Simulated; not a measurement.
# Os2LaSi2, a composed functional: a self-consistent calculation at fixed positions

Program: an electronic-structure code (development build), plane waves with its own PAW datasets. The cell is a known structure type with other elements put in, then strained and with its atoms displaced. It was generated, and needn't be a real material.

## Input

Lengths are in Å, energies in eV and positions fractional. Keys for the starting density, mixing and convergence are left out.

```yaml
crystal:
  lattice:
    - [0.007186, 4.11877, 0.00953]
    - [4.14856, 0.007186, 0.002005]
    - [2.075543, 2.051905, -4.773915]
  atoms:
    - { symbol: Os, position: [0.740153, 0.229189, 0.504963] }
    - { symbol: Os, position: [0.250954, 0.731356, 0.507132] }
    - { symbol: La, position: [0.996666, 0.970711, 0.990529] }
    - { symbol: Si, position: [0.397455, 0.393657, 0.235055] }
    - { symbol: Si, position: [0.627671, 0.651312, 0.732168] }
kpoints:
  mp_grid: { grid: [5, 5, 4], shift: [0.5, 0.5, 0.5] }
magnetization:
  spin_polarized: false
scf:
  occupations: { method: fermi_dirac }
  lower_state_search: "off"
hamiltonian:
  pseudopotentials: { kind: paw }
  xc: { exchange: r2scan, correlation: pbesol }
basis:
  ecutwfc: 500
```

## Result

- Free energy: -30381.1618 eV per cell, -6076.2324 eV per atom (its zero depends on the PAW datasets)
- Energy extrapolated to zero smearing: -30381.1213 eV per cell
- Valence electrons: 51
- k-points at the start of the run: 50
- Spin: not polarised

Electrons near each atom are the smooth valence density's integral over a sphere (radii in Å: Os 1.40, La 1.40, Si 1.40). The spheres may overlap, only waves up to 11 Å⁻¹ are summed, and the values aren't ionic charges.

| Atom | Electrons |
|---|---|
| Os 1 | 15.32 |
| Os 2 | 15.30 |
| La 3 | 8.37 |
| Si 4 | 4.13 |
| Si 5 | 4.56 |

Long-wave Fourier components of the smooth valence density, as its integral over the cell times exp(-iG·r), in electrons:

| h k l | d, Å | Re | Im |
|---|---|---|---|
| 0 0 1 | 4.780 | -18.4 | 1.42 |
| 0 1 0 | 3.807 | 3.21 | 1.45 |
| 0 1 1 | 3.804 | 2.53 | 1.46 |
| 1 0 0 | 3.789 | 2.12 | 0.33 |
| 1 0 1 | 3.776 | 4.13 | 0.38 |
| 1 1 1 | 2.928 | -12.0 | -1.34 |
| 1 -1 0 | 2.918 | -11.9 | 1.27 |
| 0 1 -1 | 2.528 | 3.68 | 0.14 |
| 1 0 -1 | 2.526 | 4.05 | -0.22 |
| 0 1 2 | 2.526 | 3.88 | 0.89 |
| 1 0 2 | 2.515 | 2.97 | 0.53 |
| 1 1 0 | 2.501 | 17.3 | 2.79 |
| 1 -1 -1 | 2.493 | 17.4 | -1.47 |
| 1 1 2 | 2.492 | 17.1 | 2.00 |

This state isn't known to be the ground state.
